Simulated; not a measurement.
# ScO2Cu, CAM-B3LYP: a self-consistent calculation at fixed positions

Program: an electronic-structure code (development build), plane waves with its own PAW datasets. The cell is strained, with displaced atoms. It was generated, and needn't be a real material.

## Input

Lengths are in Å, energies in eV and positions fractional. Keys for the starting density, mixing and convergence are left out.

```yaml
crystal:
  lattice:
    - [1.621421, 2.812695, -0.004422]
    - [-1.628048, 2.816521, 0.002666]
    - [-1.638397, 0.938316, 5.766369]
  atoms:
    - { symbol: Sc, position: [0.530511, 0.9525, 0.517692], spin: 0.0 }
    - { symbol: O, position: [0.100975, 0.785805, 0.320449], spin: 0.0 }
    - { symbol: O, position: [0.904275, 0.210837, 0.688419], spin: 0.0 }
    - { symbol: Cu, position: [0.018708, 0.988799, 0.005219], spin: 1.0 }
kpoints:
  mp_grid: { grid: [4, 4, 2], shift: [0, 0, 0] }
magnetization:
  spin_polarized: true
scf:
  occupations: { method: fermi_dirac }
hamiltonian:
  pseudopotentials: { kind: paw }
  xc: cam_b3lyp
basis:
  ecutwfc: 420
```

## Result

The hybrid ran on the mesh above. Its free energy and density were then corrected to a 6×7×3 mesh, by adding the change that a BLYP run showed between the two meshes.

- Free energy: -9919.2959 eV per cell, -2479.8240 eV per atom (its zero depends on the PAW datasets)
- Valence electrons: 42
- k-points at the start of the run: 20
- Spin: collinear, with every site's spin moment under 0.01 μB

Electrons near each atom are the smooth valence density's integral over a sphere (radii in Å: Sc 1.40, O 0.95, Cu 1.40). The spheres may overlap, only waves up to 11 Å⁻¹ are summed, and the values aren't ionic charges.

| Atom | Electrons |
|---|---|
| Sc 1 | 9.78 |
| O 2 | 5.78 |
| O 3 | 5.83 |
| Cu 4 | 19.10 |

Long-wave Fourier components of the smooth valence density, as its integral over the cell times exp(-iG·r), in electrons:

| h k l | d, Å | Re | Im |
|---|---|---|---|
| 0 0 1 | 5.763 | 3.97 | 0.51 |
| 0 0 2 | 2.881 | 14.3 | -1.93 |
| 0 1 1 | 2.782 | 15.2 | -0.68 |
| 1 1 0 | 2.778 | 14.8 | -1.33 |
| 1 0 0 | 2.773 | 15.3 | -0.64 |
| 1 0 -1 | 2.677 | 21.0 | -1.61 |
| 1 1 1 | 2.676 | 21.9 | -1.20 |
| 0 1 0 | 2.676 | 21.1 | 2.62 |
| 0 1 2 | 2.364 | 11.3 | 0.76 |
| 1 1 -1 | 2.359 | 10.9 | 0.74 |
| 1 0 1 | 2.352 | 11.0 | -3.11 |
| 1 0 -2 | 2.186 | 0.95 | -1.06 |
| 1 1 2 | 2.182 | 0.81 | -0.41 |
| 0 1 -1 | 2.180 | 1.24 | -0.81 |

This state isn't known to be the ground state.
